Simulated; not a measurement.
# Ba2Pt2P2, a composed functional: a self-consistent calculation at fixed positions

Program: an electronic-structure code (development build), plane waves with its own PAW datasets. The cell is a known structure type with other elements put in, then strained and with its atoms displaced. It was generated, and needn't be a real material.

## Input

Lengths are in Å, energies in eV and positions fractional. Keys for the starting density, mixing and convergence are left out.

```yaml
crystal:
  lattice:
    - [4.562937, -0.010104, -0.019136]
    - [-2.290219, 3.949541, -0.004275]
    - [-0.03533, -0.029511, 7.994358]
  atoms:
    - { symbol: Ba, position: [0.015219, 0.999257, 0.00586] }
    - { symbol: Ba, position: [0.975294, 0.997284, 0.519327] }
    - { symbol: Pt, position: [0.324984, 0.660583, 0.255121] }
    - { symbol: Pt, position: [0.63719, 0.323986, 0.755368] }
    - { symbol: P, position: [0.334385, 0.688261, 0.734013] }
    - { symbol: P, position: [0.638635, 0.343975, 0.257461] }
kpoints:
  mp_grid: { grid: [5, 5, 3], shift: [0.0, 0.0, 0.5] }
magnetization:
  spin_polarized: false
scf:
  occupations: { method: fermi_dirac, width: 0.0448 }
  lower_state_search: "off"
hamiltonian:
  pseudopotentials: { kind: paw }
  xc: { exchange: { pbe: 0.13, slater: 0.87 }, correlation: pbesol }
basis:
  ecutwfc: 420
```

## Result

- Free energy: -37390.0140 eV per cell, -6231.6690 eV per atom (its zero depends on the PAW datasets)
- Energy extrapolated to zero smearing: -37389.9920 eV per cell
- Valence electrons: 66
- k-points at the start of the run: 38
- Spin: not polarised

Electrons near each atom are the smooth valence density's integral over a sphere (radii in Å: Ba 1.40, Pt 1.40, P 1.39). The spheres may overlap, only waves up to 11 Å⁻¹ are summed, and the values aren't ionic charges.

| Atom | Electrons |
|---|---|
| Ba 1 | 7.41 |
| Ba 2 | 7.43 |
| Pt 3 | 16.86 |
| Pt 4 | 16.90 |
| P 5 | 4.37 |
| P 6 | 4.32 |

Long-wave Fourier components of the smooth valence density, as its integral over the cell times exp(-iG·r), in electrons:

| h k l | d, Å | Re | Im |
|---|---|---|---|
| 0 0 1 | 7.994 | -0.57 | 0.70 |
| 0 0 2 | 3.997 | -21.8 | -0.20 |
| 1 -1 0 | 3.957 | -4.18 | -1.10 |
| 0 1 0 | 3.944 | -5.35 | -0.26 |
| 1 0 0 | 3.942 | -7.71 | -1.74 |
| 1 -1 -1 | 3.552 | -17.6 | -3.03 |
| 1 0 -1 | 3.551 | 16.9 | 1.43 |
| 0 1 -1 | 3.547 | -17.3 | -2.77 |
| 1 -1 1 | 3.541 | 18.2 | -0.74 |
| 0 1 1 | 3.527 | 17.6 | 0.95 |
| 1 0 1 | 3.520 | -16.5 | -2.06 |
| 1 0 -2 | 2.822 | 19.0 | 3.23 |
| 0 1 -2 | 2.818 | 16.7 | 2.00 |
| 1 -1 -2 | 2.818 | 15.7 | 2.39 |

This state isn't known to be the ground state.
